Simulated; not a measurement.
# Ca4C6Li2H2, r2SCAN: a self-consistent calculation at fixed positions

Program: an electronic-structure code (development build), plane waves with its own PAW datasets. The cell is a slab in vacuum. It was generated, and needn't be a real material.

## Input

Lengths are in Å, energies in eV and positions fractional. Keys for the starting density, mixing and convergence are left out.

```yaml
crystal:
  lattice:
    - [6.905298, 0.0, 0.0]
    - [0.026808, 3.830606, 0.0]
    - [0.0, 0.0, 17.386727]
  atoms:
    - { symbol: Ca, position: [0.679666, 0.509956, 0.098097] }
    - { symbol: Ca, position: [0.188736, 0.500093, 0.155165] }
    - { symbol: Ca, position: [0.331353, 0.490691, 0.350974] }
    - { symbol: Ca, position: [0.830741, 0.502621, 0.299895] }
    - { symbol: C, position: [0.145074, 0.995832, 0.281671] }
    - { symbol: C, position: [0.651724, 0.010175, 0.373268] }
    - { symbol: C, position: [0.866076, 0.006498, 0.172079] }
    - { symbol: C, position: [0.363211, 0.000234, 0.084314] }
    - { symbol: C, position: [0.499665, 0.994363, 0.026774] }
    - { symbol: C, position: [0.012637, 0.998415, 0.225805] }
    - { symbol: Li, position: [0.003607, 0.989556, 0.027692] }
    - { symbol: Li, position: [0.506777, 0.0001, 0.225706] }
    - { symbol: H, position: [0.003373, 0.506999, 0.028953] }
    - { symbol: H, position: [0.506517, 0.509582, 0.228721] }
kpoints:
  mp_grid: { grid: [3, 5, 1], shift: [0.5, 0.5, 0.0] }
magnetization:
  spin_polarized: false
scf:
  occupations: { method: fermi_dirac }
  lower_state_search: "off"
hamiltonian:
  pseudopotentials: { kind: paw }
  xc: r2scan
basis:
  ecutwfc: 500
```

## Result

- Free energy: -9236.0004 eV per cell, -659.7143 eV per atom (its zero depends on the PAW datasets)
- Energy extrapolated to zero smearing: -9235.9070 eV per cell
- Valence electrons: 72
- k-points at the start of the run: 8
- Spin: not polarised

Electrons near each atom are the smooth valence density's integral over a sphere (radii in Å: Ca 1.40, C 1.06, Li 1.40, H 0.66). The spheres may overlap, only waves up to 11 Å⁻¹ are summed, and the values aren't ionic charges.

| Atom | Electrons |
|---|---|
| Ca 1 | 8.43 |
| Ca 2 | 8.48 |
| Ca 3 | 8.39 |
| Ca 4 | 8.46 |
| C 5 | 4.11 |
| C 6 | 3.20 |
| C 7 | 4.01 |
| C 8 | 3.99 |
| C 9 | 3.85 |
| C 10 | 4.60 |
| Li 11 | 2.54 |
| Li 12 | 2.73 |
| H 13 | 0.65 |
| H 14 | 0.66 |

Long-wave Fourier components of the smooth valence density, as its integral over the cell times exp(-iG·r), in electrons:

| h k l | d, Å | Re | Im |
|---|---|---|---|
| 0 0 1 | 17.387 | 15.3 | -52.1 |
| 0 0 2 | 8.693 | -14.4 | -8.89 |
| 1 0 0 | 6.905 | -0.53 | -0.10 |
| 1 0 1 | 6.418 | -0.62 | -1.83 |
| 1 0 -1 | 6.418 | 0.83 | 3.75 |
| 0 0 3 | 5.796 | 8.20 | -7.27 |
| 1 0 2 | 5.407 | -8.29 | -0.93 |
| 1 0 -2 | 5.407 | -9.07 | 3.93 |
| 1 0 3 | 4.439 | -4.23 | 12.4 |
| 1 0 -3 | 4.439 | -5.35 | -8.78 |
| 0 0 4 | 4.347 | -8.47 | -13.3 |
| 0 1 0 | 3.831 | -6.44 | 0.28 |
| 0 1 1 | 3.741 | 2.51 | 7.81 |
| 0 1 -1 | 3.741 | 2.51 | -6.05 |

This state isn't known to be the ground state.
